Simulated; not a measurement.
# Nb4Cr4N4, PBE: a self-consistent calculation at fixed positions

Program: an electronic-structure code (development build), plane waves with its own PAW datasets. The cell matches entry 2101587 of the Crystallography Open Database, at 1.046 times its volume per atom.

## Input

Lengths are in Å, energies in eV and positions fractional. Keys for the starting density, mixing and convergence are left out.

```yaml
crystal:
  lattice:
    - [4.347352, 0.0, 0.0]
    - [0.0, 4.347352, 0.0]
    - [0.0, 0.0, 7.470584]
  atoms:
    - { symbol: Nb, position: [0.0, 0.5, 0.675] }
    - { symbol: Nb, position: [0.5, 0.0, 0.675] }
    - { symbol: Nb, position: [0.0, 0.0, 0.325] }
    - { symbol: Nb, position: [0.5, 0.5, 0.325] }
    - { symbol: Cr, position: [0.0, 0.0, 0.915] }
    - { symbol: Cr, position: [0.5, 0.5, 0.915] }
    - { symbol: Cr, position: [0.0, 0.5, 0.095] }
    - { symbol: Cr, position: [0.5, 0.0, 0.095] }
    - { symbol: "N", position: [0.0, 0.0, 0.625] }
    - { symbol: "N", position: [0.5, 0.5, 0.625] }
    - { symbol: "N", position: [0.0, 0.5, 0.375] }
    - { symbol: "N", position: [0.5, 0.0, 0.375] }
kpoints:
  mp_grid: { grid: [4, 4, 3], shift: [0.5, 0.5, 0.0] }
magnetization:
  spin_polarized: false
scf:
  occupations: { method: fermi_dirac }
  lower_state_search: "off"
hamiltonian:
  pseudopotentials: { kind: paw }
  xc: pbe
basis:
  ecutwfc: 420
```

## Result

- Free energy: -33264.7488 eV per cell, -2772.0624 eV per atom (its zero depends on the PAW datasets)
- Energy extrapolated to zero smearing: -33264.6624 eV per cell
- Valence electrons: 128
- k-points at the start of the run: 6
- Spin: not polarised

Electrons near each atom are the smooth valence density's integral over a sphere (radii in Å: Nb 1.40, Cr 1.40, N 1.02). The spheres may overlap, only waves up to 11 Å⁻¹ are summed, and the values aren't ionic charges.

| Atom | Electrons |
|---|---|
| Nb 1 | 11.59 |
| Nb 2 | 11.59 |
| Nb 3 | 11.63 |
| Nb 4 | 11.63 |
| Cr 5 | 13.63 |
| Cr 6 | 13.63 |
| Cr 7 | 13.73 |
| Cr 8 | 13.73 |
| N 9 | 5.02 |
| N 10 | 5.02 |
| N 11 | 5.04 |
| N 12 | 5.04 |

Long-wave Fourier components of the smooth valence density, as the integral over the cell of the density times exp(-iG·r), in electrons:

| h k l | d, Å | Re | Im |
|---|---|---|---|
| 0 0 1 | 7.471 | 9.89 | -1.39 |
| 0 0 2 | 3.735 | -1.36 | -1.15 |
| 1 1 1 | 2.843 | 0.59 | 5.76 |
| 1 1 -1 | 2.843 | 0.59 | -5.76 |
| 1 -1 1 | 2.843 | 0.59 | 5.76 |
| 1 -1 -1 | 2.843 | 0.59 | -5.76 |
| 0 0 3 | 2.490 | 24.8 | 0.40 |
| 1 1 2 | 2.374 | 1.77 | 33.3 |
| 1 1 -2 | 2.374 | 1.77 | -33.3 |
| 1 -1 2 | 2.374 | 1.77 | 33.3 |
| 1 -1 -2 | 2.374 | 1.77 | -33.3 |
| 0 2 0 | 2.174 | 55.2 | 0.00 |
| 2 0 0 | 2.174 | 55.2 | 0.00 |
| 0 2 1 | 2.087 | 9.42 | -0.75 |

This state isn't known to be the ground state. Spin polarisation was switched off, and a magnetic state may lie much lower.
